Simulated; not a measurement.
# Lu2ClF4H4, r2SCAN: a self-consistent calculation at fixed positions

Program: an electronic-structure code (development build), plane waves with its own PAW datasets. The cell is a crystal's, with a point defect. It was generated, and needn't be a real material.

## Input

Lengths are in Å, energies in eV and positions fractional. Keys for the starting density, mixing and convergence are left out.

```yaml
crystal:
  lattice:
    - [6.524361, -0.104089, -0.204492]
    - [-0.059137, 3.631513, -0.033388]
    - [-1.988538, -0.031777, 6.779789]
  atoms:
    - { symbol: Lu, position: [0.298009, 0.243249, 0.127969] }
    - { symbol: Lu, position: [0.706108, 0.719697, 0.886587] }
    - { symbol: Cl, position: [0.24416, 0.770796, 0.42114] }
    - { symbol: F, position: [0.094099, 0.781552, 0.89532] }
    - { symbol: F, position: [0.894726, 0.242048, 0.099529] }
    - { symbol: H, position: [0.126838, 0.760215, 0.758857] }
    - { symbol: H, position: [0.867895, 0.24342, 0.221661] }
    - { symbol: F, position: [0.53416, 0.730121, 0.144894] }
    - { symbol: F, position: [0.454728, 0.279782, 0.840919] }
    - { symbol: H, position: [0.611345, 0.724704, 0.290392] }
    - { symbol: H, position: [0.357392, 0.249296, 0.696825] }
kpoints:
  mp_grid: { grid: [3, 5, 3], shift: [0.0, 0.5, 0.0] }
magnetization:
  spin_polarized: false
scf:
  occupations: { method: methfessel_paxton, width: 0.0129 }
  lower_state_search: "off"
hamiltonian:
  pseudopotentials: { kind: paw }
  xc: r2scan
basis:
  ecutwfc: 500
```

## Result

- Free energy: -33870.3312 eV per cell, -3079.1210 eV per atom (its zero depends on the PAW datasets)
- Energy extrapolated to zero smearing: -33870.3312 eV per cell
- Valence electrons: 89
- k-points at the start of the run: 23
- Spin: not polarised

Electrons near each atom are the smooth valence density's integral over a sphere (radii in Å: Lu 1.40, Cl 1.28, F 0.96, H 0.66). The spheres may overlap, only waves up to 11 Å⁻¹ are summed, and the values aren't ionic charges.

| Atom | Electrons |
|---|---|
| Lu 1 | 22.77 |
| Lu 2 | 22.81 |
| Cl 3 | 6.20 |
| F 4 | 6.81 |
| F 5 | 6.89 |
| H 6 | 0.80 |
| H 7 | 1.12 |
| F 8 | 6.88 |
| F 9 | 6.86 |
| H 10 | 0.92 |
| H 11 | 0.85 |

Long-wave Fourier components of the smooth valence density, as its integral over the cell times exp(-iG·r), in electrons:

| h k l | d, Å | Re | Im |
|---|---|---|---|
| 0 0 1 | 6.713 | 45.1 | -3.78 |
| 1 0 0 | 6.200 | -14.5 | -5.77 |
| 1 0 -1 | 5.486 | 14.5 | 5.70 |
| 1 0 1 | 3.978 | -26.5 | 6.61 |
| 0 1 0 | 3.630 | -2.58 | 3.77 |
| 1 0 -2 | 3.434 | 28.7 | 0.50 |
| 0 0 2 | 3.357 | 1.56 | 2.91 |
| 2 0 -1 | 3.223 | -25.2 | -1.95 |
| 0 1 -1 | 3.219 | 17.6 | 0.50 |
| 1 -1 0 | 3.183 | 29.3 | -5.49 |
| 0 1 1 | 3.167 | -22.1 | -4.79 |
| 2 0 0 | 3.100 | -20.3 | 1.21 |
| 1 1 0 | 3.084 | -21.9 | -4.07 |
| 1 -1 -1 | 3.050 | 15.9 | -4.47 |

This state isn't known to be the ground state.
